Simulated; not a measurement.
# Sb2N2O10, PBE: a self-consistent calculation at fixed positions

Program: an electronic-structure code (development build), plane waves with its own PAW datasets. The cell is a known structure type with other elements put in, then strained and with its atoms displaced. It was generated, and needn't be a real material.

## Input

Lengths are in Å, energies in eV and positions fractional. Keys for the starting density, mixing and convergence are left out.

```yaml
crystal:
  lattice:
    - [3.207093, 3.927422, -0.116724]
    - [3.392288, -4.083984, -0.083803]
    - [3.178026, -0.044979, -6.302892]
  atoms:
    - { symbol: Sb, position: [0.995735, 0.006239, 0.000634] }
    - { symbol: Sb, position: [0.996122, 0.996914, 0.497156] }
    - { symbol: "N", position: [0.342503, 0.659022, 0.753046] }
    - { symbol: "N", position: [0.658447, 0.33672, 0.253795] }
    - { symbol: O, position: [0.868077, 0.312448, 0.376368] }
    - { symbol: O, position: [0.689431, 0.134026, 0.126085] }
    - { symbol: O, position: [0.133029, 0.679326, 0.628968] }
    - { symbol: O, position: [0.312089, 0.856892, 0.874153] }
    - { symbol: O, position: [0.623118, 0.739712, 0.603556] }
    - { symbol: O, position: [0.265725, 0.368896, 0.900919] }
    - { symbol: O, position: [0.367248, 0.256766, 0.403504] }
    - { symbol: O, position: [0.740165, 0.626993, 0.096149] }
    - { symbol: O, position: [0.908588, 0.08724, 0.753243] }
    - { symbol: O, position: [0.094941, 0.915854, 0.249028] }
kpoints:
  mp_grid: { grid: [4, 4, 3], shift: [0.5, 0.5, 0.0] }
magnetization:
  spin_polarized: false
scf:
  occupations: { method: fermi_dirac }
  lower_state_search: "off"
hamiltonian:
  pseudopotentials: { kind: paw }
  xc: pbe
basis:
  ecutwfc: 420
```

## Result

- Free energy: -19387.4283 eV per cell, -1384.8163 eV per atom (its zero depends on the PAW datasets)
- Energy extrapolated to zero smearing: -19387.4280 eV per cell
- Valence electrons: 100
- k-points at the start of the run: 24
- Spin: not polarised

Electrons near each atom are the smooth valence density's integral over a sphere (radii in Å: Sb 1.40, N 1.02, O 0.95). The spheres may overlap, only waves up to 11 Å⁻¹ are summed, and the values aren't ionic charges.

| Atom | Electrons |
|---|---|
| Sb 1 | 14.30 |
| Sb 2 | 14.30 |
| N 3 | 5.29 |
| N 4 | 5.12 |
| O 5 | 5.66 |
| O 6 | 5.67 |
| O 7 | 5.63 |
| O 8 | 5.65 |
| O 9 | 5.91 |
| O 10 | 5.78 |
| O 11 | 5.83 |
| O 12 | 5.72 |
| O 13 | 5.80 |
| O 14 | 5.82 |

Long-wave Fourier components of the smooth valence density, as its integral over the cell times exp(-iG·r), in electrons:

| h k l | d, Å | Re | Im |
|---|---|---|---|
| 0 0 1 | 6.203 | 0.29 | 0.15 |
| 0 1 1 | 4.808 | -13.0 | -1.01 |
| 0 1 0 | 4.802 | 22.6 | -0.38 |
| 1 0 1 | 4.644 | 12.0 | -0.32 |
| 1 0 0 | 4.596 | 22.2 | 0.26 |
| 1 -1 0 | 4.002 | 18.5 | 1.29 |
| 1 -1 1 | 3.379 | -16.7 | 0.39 |
| 1 -1 -1 | 3.347 | 17.1 | 0.62 |
| 1 1 1 | 3.298 | 0.08 | -0.43 |
| 0 1 2 | 3.243 | 27.4 | -0.24 |
| 0 1 -1 | 3.236 | 14.8 | 0.63 |
| 1 0 2 | 3.204 | 27.6 | 0.91 |
| 1 0 -1 | 3.158 | -13.9 | 0.66 |
| 0 0 2 | 3.102 | 8.20 | 0.55 |

This state isn't known to be the ground state.
